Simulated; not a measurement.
# S8Mn2Yb4, PBE: a self-consistent calculation at fixed positions

Program: an electronic-structure code (development build), plane waves with its own PAW datasets. The cell is disordered. It was generated, and needn't be a real material.

## Input

Lengths are in Å, energies in eV and positions fractional. Keys for the starting density, mixing and convergence are left out.

```yaml
crystal:
  lattice:
    - [7.495822, -0.23661, 0.685644]
    - [-0.560759, 5.403307, 0.001064]
    - [-2.029946, 1.653334, 8.143361]
  atoms:
    - { symbol: S, position: [0.514661, 0.116844, 0.684902] }
    - { symbol: S, position: [0.769099, 0.441166, 0.610822] }
    - { symbol: S, position: [0.855737, 0.505566, 0.334949] }
    - { symbol: S, position: [0.3088, 0.424346, 0.522211] }
    - { symbol: S, position: [0.472654, 0.117521, 0.105417] }
    - { symbol: S, position: [0.174345, 0.518847, 0.068031] }
    - { symbol: S, position: [0.102511, 0.041821, 0.616301] }
    - { symbol: S, position: [0.257641, 0.938185, 0.897214] }
    - { symbol: Mn, position: [0.492558, 0.5025, 0.264873] }
    - { symbol: Mn, position: [0.113813, 0.443321, 0.758855] }
    - { symbol: Yb, position: [0.546768, 0.569742, 0.84131] }
    - { symbol: Yb, position: [0.837539, 0.069541, 0.981104] }
    - { symbol: Yb, position: [0.176664, 0.902528, 0.311686] }
    - { symbol: Yb, position: [0.691187, 0.966135, 0.431449] }
kpoints:
  mp_grid: { grid: [3, 4, 2], shift: [0.5, 0.0, 0.5] }
magnetization:
  spin_polarized: false
scf:
  occupations: { method: fermi_dirac }
  lower_state_search: "off"
hamiltonian:
  pseudopotentials: { kind: paw }
  xc: pbe
basis:
  ecutwfc: 420
```

## Result

- Free energy: -70194.9841 eV per cell, -5013.9274 eV per atom (its zero depends on the PAW datasets)
- Energy extrapolated to zero smearing: -70194.5239 eV per cell
- Valence electrons: 174
- k-points at the start of the run: 12
- Spin: not polarised

Electrons near each atom are the smooth valence density's integral over a sphere (radii in Å: S 1.32, Mn 1.40, Yb 1.40). The spheres may overlap, only waves up to 11 Å⁻¹ are summed, and the values aren't ionic charges.

| Atom | Electrons |
|---|---|
| S 1 | 5.23 |
| S 2 | 5.19 |
| S 3 | 5.15 |
| S 4 | 5.20 |
| S 5 | 5.22 |
| S 6 | 5.13 |
| S 7 | 5.16 |
| S 8 | 5.09 |
| Mn 9 | 13.96 |
| Mn 10 | 13.93 |
| Yb 11 | 21.95 |
| Yb 12 | 21.91 |
| Yb 13 | 21.91 |
| Yb 14 | 21.92 |

Long-wave Fourier components of the smooth valence density, as its integral over the cell times exp(-iG·r), in electrons:

| h k l | d, Å | Re | Im |
|---|---|---|---|
| 0 0 1 | 8.278 | 0.08 | -2.82 |
| 1 0 0 | 7.399 | -13.3 | 7.21 |
| 1 0 -1 | 5.914 | 7.50 | 2.54 |
| 0 1 0 | 5.274 | 9.47 | 3.14 |
| 1 0 1 | 5.190 | -3.38 | 2.50 |
| 0 1 1 | 4.917 | 4.54 | -35.0 |
| 1 -1 0 | 4.523 | 14.6 | 22.3 |
| 1 -1 -1 | 4.471 | 28.5 | 8.06 |
| 0 0 2 | 4.139 | -9.74 | 42.2 |
| 1 1 0 | 4.098 | 31.4 | 8.30 |
| 0 1 -1 | 4.092 | -21.1 | 18.3 |
| 1 0 -2 | 3.832 | 20.5 | 47.3 |
| 1 1 1 | 3.801 | 28.7 | -18.6 |
| 2 0 0 | 3.699 | -8.82 | -29.9 |

This state isn't known to be the ground state.
